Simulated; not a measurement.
# LuO6RuBa2, a composed functional: a self-consistent calculation at fixed positions

Program: an electronic-structure code (development build), plane waves with its own PAW datasets. The cell is strained, with displaced atoms. It was generated, and needn't be a real material.

## Input

Lengths are in Å, energies in eV and positions fractional. Keys for the starting density, mixing and convergence are left out.

```yaml
crystal:
  lattice:
    - [-0.018392, 4.164787, 4.134644]
    - [4.149102, -0.002554, 4.118805]
    - [4.11826, 4.118106, 0.028289]
  atoms:
    - { symbol: Lu, position: [0.025524, 0.990978, 0.998173] }
    - { symbol: O, position: [0.737947, 0.278982, 0.244206] }
    - { symbol: O, position: [0.262813, 0.735716, 0.255063] }
    - { symbol: O, position: [0.262198, 0.73835, 0.719284] }
    - { symbol: O, position: [0.753429, 0.250827, 0.745861] }
    - { symbol: O, position: [0.276896, 0.25083, 0.751938] }
    - { symbol: O, position: [0.732176, 0.730462, 0.279636] }
    - { symbol: Ru, position: [0.500233, 0.507933, 0.497902] }
    - { symbol: Ba, position: [0.265373, 0.250835, 0.241739] }
    - { symbol: Ba, position: [0.73155, 0.749758, 0.760784] }
kpoints:
  mp_grid: { grid: [4, 4, 4], shift: [0.0, 0.0, 0.5] }
magnetization:
  spin_polarized: false
scf:
  occupations: { method: cold, width: 0.0491 }
  lower_state_search: "off"
hamiltonian:
  pseudopotentials: { kind: paw }
  xc:
    exchange: { pbe: { weight: 1.0, kappa: 0.976, mu: 0.2503 } }
    correlation: pbesol
basis:
  ecutwfc: 420
```

## Result

- Free energy: -36133.2952 eV per cell, -3613.3295 eV per atom (its zero depends on the PAW datasets)
- Energy extrapolated to zero smearing: -36133.2944 eV per cell
- Valence electrons: 97
- k-points at the start of the run: 32
- Spin: not polarised

Electrons near each atom are the smooth valence density's integral over a sphere (radii in Å: Lu 1.40, O 0.95, Ru 1.40, Ba 1.40). The spheres may overlap, only waves up to 11 Å⁻¹ are summed, and the values aren't ionic charges.

| Atom | Electrons |
|---|---|
| Lu 1 | 23.38 |
| O 2 | 5.68 |
| O 3 | 5.74 |
| O 4 | 5.74 |
| O 5 | 5.66 |
| O 6 | 5.72 |
| O 7 | 5.72 |
| Ru 8 | 15.92 |
| Ba 9 | 7.39 |
| Ba 10 | 7.40 |

Long-wave Fourier components of the smooth valence density, as its integral over the cell times exp(-iG·r), in electrons:

| h k l | d, Å | Re | Im |
|---|---|---|---|
| 1 0 0 | 4.803 | 4.11 | -3.24 |
| 0 1 0 | 4.778 | 5.72 | 1.74 |
| 1 1 1 | 4.775 | 6.12 | -1.48 |
| 0 0 1 | 4.731 | 7.02 | 0.09 |
| 0 1 1 | 4.143 | 31.6 | 0.41 |
| 1 0 1 | 4.142 | 31.0 | -2.42 |
| 1 1 0 | 4.112 | 31.6 | -3.74 |
| 1 -1 0 | 2.947 | 23.8 | -3.58 |
| 2 1 1 | 2.934 | 23.6 | -2.63 |
| 1 2 1 | 2.923 | 24.2 | -1.10 |
| 1 0 -1 | 2.914 | 23.8 | -2.96 |
| 1 1 2 | 2.912 | 23.8 | -4.53 |
| 0 1 -1 | 2.903 | 23.7 | -3.05 |
| 2 0 1 | 2.511 | 6.03 | -4.66 |

This state isn't known to be the ground state.
